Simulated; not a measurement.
# C6Br2Pb2, a composed functional: a self-consistent calculation at fixed positions

Program: an electronic-structure code (development build), plane waves with its own PAW datasets. The cell is a known structure type with other elements put in, then strained and with its atoms displaced. It was generated, and needn't be a real material.

## Input

Lengths are in Å, energies in eV and positions fractional. Keys for the starting density, mixing and convergence are left out.

```yaml
crystal:
  lattice:
    - [3.02531, 2.991602, 0.00686]
    - [3.01116, -2.977284, -0.017628]
    - [0.889907, -0.037059, -9.500824]
  atoms:
    - { symbol: C, position: [0.630842, 0.362034, 0.50175] }
    - { symbol: C, position: [0.380319, 0.623452, 0.499813] }
    - { symbol: Br, position: [0.272867, 0.257758, 0.879708] }
    - { symbol: Br, position: [0.737627, 0.729483, 0.118926] }
    - { symbol: C, position: [0.791101, 0.327331, 0.606944] }
    - { symbol: C, position: [0.685066, 0.213765, 0.386598] }
    - { symbol: C, position: [0.203936, 0.655126, 0.385744] }
    - { symbol: C, position: [0.342715, 0.785185, 0.609716] }
    - { symbol: Pb, position: [0.767488, 0.780523, 0.776037] }
    - { symbol: Pb, position: [0.214111, 0.225632, 0.225418] }
kpoints:
  mp_grid: { grid: [4, 4, 2], shift: [0.0, 0.5, 0.0] }
magnetization:
  spin_polarized: false
scf:
  occupations: { method: methfessel_paxton, width: 0.0246 }
  lower_state_search: "off"
hamiltonian:
  pseudopotentials: { kind: paw }
  xc:
    exchange: { pbe: { weight: 1.0, kappa: 0.793, mu: 0.2361 } }
    correlation: lda
basis:
  ecutwfc: 420
```

## Result

- Free energy: -31252.5330 eV per cell, -3125.2533 eV per atom (its zero depends on the PAW datasets)
- Energy extrapolated to zero smearing: -31252.5328 eV per cell
- Valence electrons: 66
- k-points at the start of the run: 16
- Spin: not polarised

Electrons near each atom are the smooth valence density's integral over a sphere (radii in Å: C 1.06, Br 1.40, Pb 1.40). The spheres may overlap, only waves up to 11 Å⁻¹ are summed, and the values aren't ionic charges.

| Atom | Electrons |
|---|---|
| C 1 | 5.20 |
| C 2 | 5.00 |
| Br 3 | 6.11 |
| Br 4 | 6.11 |
| C 5 | 4.12 |
| C 6 | 3.96 |
| C 7 | 3.88 |
| C 8 | 4.02 |
| Pb 9 | 11.87 |
| Pb 10 | 11.89 |

Long-wave Fourier components of the smooth valence density, as its integral over the cell times exp(-iG·r), in electrons:

| h k l | d, Å | Re | Im |
|---|---|---|---|
| 0 0 1 | 9.499 | -5.62 | -0.14 |
| 0 0 2 | 4.750 | -10.8 | 0.17 |
| 1 0 0 | 4.246 | -3.07 | 0.63 |
| 0 1 0 | 4.223 | -3.16 | -0.48 |
| 1 0 1 | 3.968 | -8.02 | -1.86 |
| 0 1 1 | 3.967 | -7.75 | 1.17 |
| 1 0 -1 | 3.791 | 17.0 | 1.34 |
| 0 1 -1 | 3.759 | 17.5 | -0.32 |
| 0 1 2 | 3.276 | -4.23 | 0.09 |
| 1 0 2 | 3.267 | -4.33 | 0.27 |
| 0 0 3 | 3.166 | -10.9 | 0.42 |
| 1 0 -2 | 3.073 | -7.73 | 0.21 |
| 0 1 -2 | 3.048 | -7.77 | -0.27 |
| 1 1 0 | 3.005 | -8.43 | -0.63 |

This state isn't known to be the ground state.
